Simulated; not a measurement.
# O6Br2Ti2Sr4, a composed functional: a self-consistent calculation at fixed positions

Program: an electronic-structure code (development build), plane waves with its own PAW datasets. The cell is a known structure type with other elements put in, at an estimated volume. It was generated, and needn't be a real material.

## Input

Lengths are in Å, energies in eV and positions fractional. Keys for the starting density, mixing and convergence are left out.

```yaml
crystal:
  lattice:
    - [3.93030715, 0.0, 0.0]
    - [0.0, 3.93030715, 0.0]
    - [0.0, 0.0, 14.39050272]
  atoms:
    - { symbol: O, position: [0.25, 0.75, 0.2285] }
    - { symbol: O, position: [0.75, 0.25, 0.2285] }
    - { symbol: O, position: [0.75, 0.25, 0.7715] }
    - { symbol: O, position: [0.25, 0.75, 0.7715] }
    - { symbol: Br, position: [0.25, 0.25, 0.42383] }
    - { symbol: Br, position: [0.75, 0.75, 0.57617] }
    - { symbol: Ti, position: [0.25, 0.25, 0.20508] }
    - { symbol: Ti, position: [0.75, 0.75, 0.79492] }
    - { symbol: Sr, position: [0.75, 0.75, 0.09766] }
    - { symbol: Sr, position: [0.25, 0.25, 0.90234] }
    - { symbol: O, position: [0.25, 0.25, 0.0752] }
    - { symbol: O, position: [0.75, 0.75, 0.9248] }
    - { symbol: Sr, position: [0.75, 0.75, 0.34375] }
    - { symbol: Sr, position: [0.25, 0.25, 0.65625] }
kpoints:
  mp_grid: { grid: [5, 5, 2], shift: [0.0, 0.0, 0.0] }
magnetization:
  spin_polarized: false
scf:
  occupations: { method: fermi_dirac, width: 0.0671 }
  lower_state_search: "off"
hamiltonian:
  pseudopotentials: { kind: paw }
  xc: { exchange: r2scan, correlation: pbesol }
basis:
  ecutwfc: 500
```

## Result

- Free energy: -28307.4225 eV per cell, -2021.9588 eV per atom (its zero depends on the PAW datasets)
- Energy extrapolated to zero smearing: -28307.3631 eV per cell
- Valence electrons: 114
- k-points at the start of the run: 12
- Spin: not polarised

Electrons near each atom are the smooth valence density's integral over a sphere (radii in Å: O 0.95, Br 1.40, Ti 1.40, Sr 1.40). The spheres may overlap, only waves up to 11 Å⁻¹ are summed, and the values aren't ionic charges.

| Atom | Electrons |
|---|---|
| O 1 | 5.80 |
| O 2 | 5.80 |
| O 3 | 5.80 |
| O 4 | 5.80 |
| Br 5 | 6.27 |
| Br 6 | 6.27 |
| Ti 7 | 11.89 |
| Ti 8 | 11.89 |
| Sr 9 | 8.08 |
| Sr 10 | 8.08 |
| O 11 | 5.73 |
| O 12 | 5.73 |
| Sr 13 | 8.13 |
| Sr 14 | 8.13 |

Long-wave Fourier components of the smooth valence density, as its integral over the cell times exp(-iG·r), in electrons:

| h k l | d, Å | Re | Im |
|---|---|---|---|
| 0 0 1 | 14.390 | 13.4 | 0.00 |
| 0 0 2 | 7.195 | -27.6 | 0.00 |
| 0 0 3 | 4.797 | -12.7 | 0.00 |
| 0 1 1 | 3.791 | -8.07 | 0.00 |
| 0 1 -1 | 3.791 | 8.07 | 0.00 |
| 1 0 1 | 3.791 | -8.07 | 0.00 |
| 1 0 -1 | 3.791 | 8.07 | 0.00 |
| 0 0 4 | 3.598 | 1.95 | 0.00 |
| 0 1 2 | 3.449 | -10.5 | 0.00 |
| 0 1 -2 | 3.449 | 10.5 | 0.00 |
| 1 0 2 | 3.449 | -10.5 | 0.00 |
| 1 0 -2 | 3.449 | 10.5 | 0.00 |
| 0 1 3 | 3.040 | 5.51 | 0.00 |
| 0 1 -3 | 3.040 | -5.51 | 0.00 |

This state isn't known to be the ground state.
